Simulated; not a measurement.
# Rb2F8Au2, a composed functional: a self-consistent calculation at fixed positions

Program: an electronic-structure code (development build), plane waves with its own PAW datasets. The cell is a slab in vacuum. It was generated, and needn't be a real material.

## Input

Lengths are in Å, energies in eV and positions fractional. Keys for the starting density, mixing and convergence are left out.

```yaml
crystal:
  lattice:
    - [6.015425, 0.0, 0.0]
    - [2.88023, -6.875573, 0.0]
    - [0.0, 0.0, 21.58876304]
  atoms:
    - { symbol: Rb, position: [0.420553, 0.230799, 0.52965823] }
    - { symbol: Rb, position: [0.789386, 0.449096, 0.40055362] }
    - { symbol: F, position: [0.017172, 0.363676, 0.60627666] }
    - { symbol: F, position: [0.310907, 0.708928, 0.39372335] }
    - { symbol: F, position: [0.608393, 0.51997, 0.52440886] }
    - { symbol: F, position: [0.081809, 0.564831, 0.47964299] }
    - { symbol: F, position: [0.883716, 0.954678, 0.5386926] }
    - { symbol: F, position: [0.424596, 0.893321, 0.58952723] }
    - { symbol: F, position: [0.115244, 0.106858, 0.4522114] }
    - { symbol: F, position: [0.587763, 0.17274, 0.40791762] }
    - { symbol: Au, position: [0.7352, 0.629052, 0.59524644] }
    - { symbol: Au, position: [0.09596, 0.856613, 0.46709727] }
kpoints:
  mp_grid: { grid: [3, 3, 1], shift: [0.0, 0.0, 0.0] }
magnetization:
  spin_polarized: false
scf:
  occupations: { method: fermi_dirac }
  lower_state_search: "off"
hamiltonian:
  pseudopotentials: { kind: paw }
  xc: { exchange: { pbe: 0.69, rpbe: 0.31 }, correlation: pbe }
efield:
  axis: 3
  dipole_correction: true
basis:
  ecutwfc: 420
```

## Result

- Free energy: -39313.6237 eV per cell, -3276.1353 eV per atom (its zero depends on the PAW datasets)
- Energy extrapolated to zero smearing: -39313.4901 eV per cell
- Valence electrons: 112
- k-points at the start of the run: 5
- Spin: not polarised

Electrons near each atom are the smooth valence density's integral over a sphere (radii in Å: Rb 1.40, F 0.96, Au 1.40). The spheres may overlap, only waves up to 11 Å⁻¹ are summed, and the values aren't ionic charges.

| Atom | Electrons |
|---|---|
| Rb 1 | 7.47 |
| Rb 2 | 7.45 |
| F 3 | 6.60 |
| F 4 | 6.61 |
| F 5 | 6.61 |
| F 6 | 6.59 |
| F 7 | 6.65 |
| F 8 | 6.58 |
| F 9 | 6.66 |
| F 10 | 6.52 |
| Au 11 | 17.57 |
| Au 12 | 17.80 |

Long-wave Fourier components of the smooth valence density, as its integral over the cell times exp(-iG·r), in electrons:

| h k l | d, Å | Re | Im |
|---|---|---|---|
| 0 0 1 | 21.589 | -99.7 | 2.88 |
| 0 0 2 | 10.794 | 67.6 | -4.23 |
| 0 0 3 | 7.196 | -28.3 | 3.18 |
| 0 1 0 | 6.876 | -5.96 | 16.5 |
| 0 1 1 | 6.551 | -0.69 | -20.0 |
| 0 1 -1 | 6.551 | 7.04 | -9.48 |
| 0 1 2 | 5.799 | 9.70 | 19.1 |
| 0 1 -2 | 5.799 | -2.59 | 1.09 |
| 1 0 0 | 5.548 | 10.3 | 4.58 |
| 1 1 0 | 5.473 | 5.91 | -13.6 |
| 0 0 4 | 5.397 | -4.60 | 0.18 |
| 1 0 1 | 5.374 | -20.1 | -3.98 |
| 1 0 -1 | 5.374 | -1.11 | -0.54 |
| 1 1 1 | 5.305 | 2.96 | -7.69 |

This state isn't known to be the ground state.
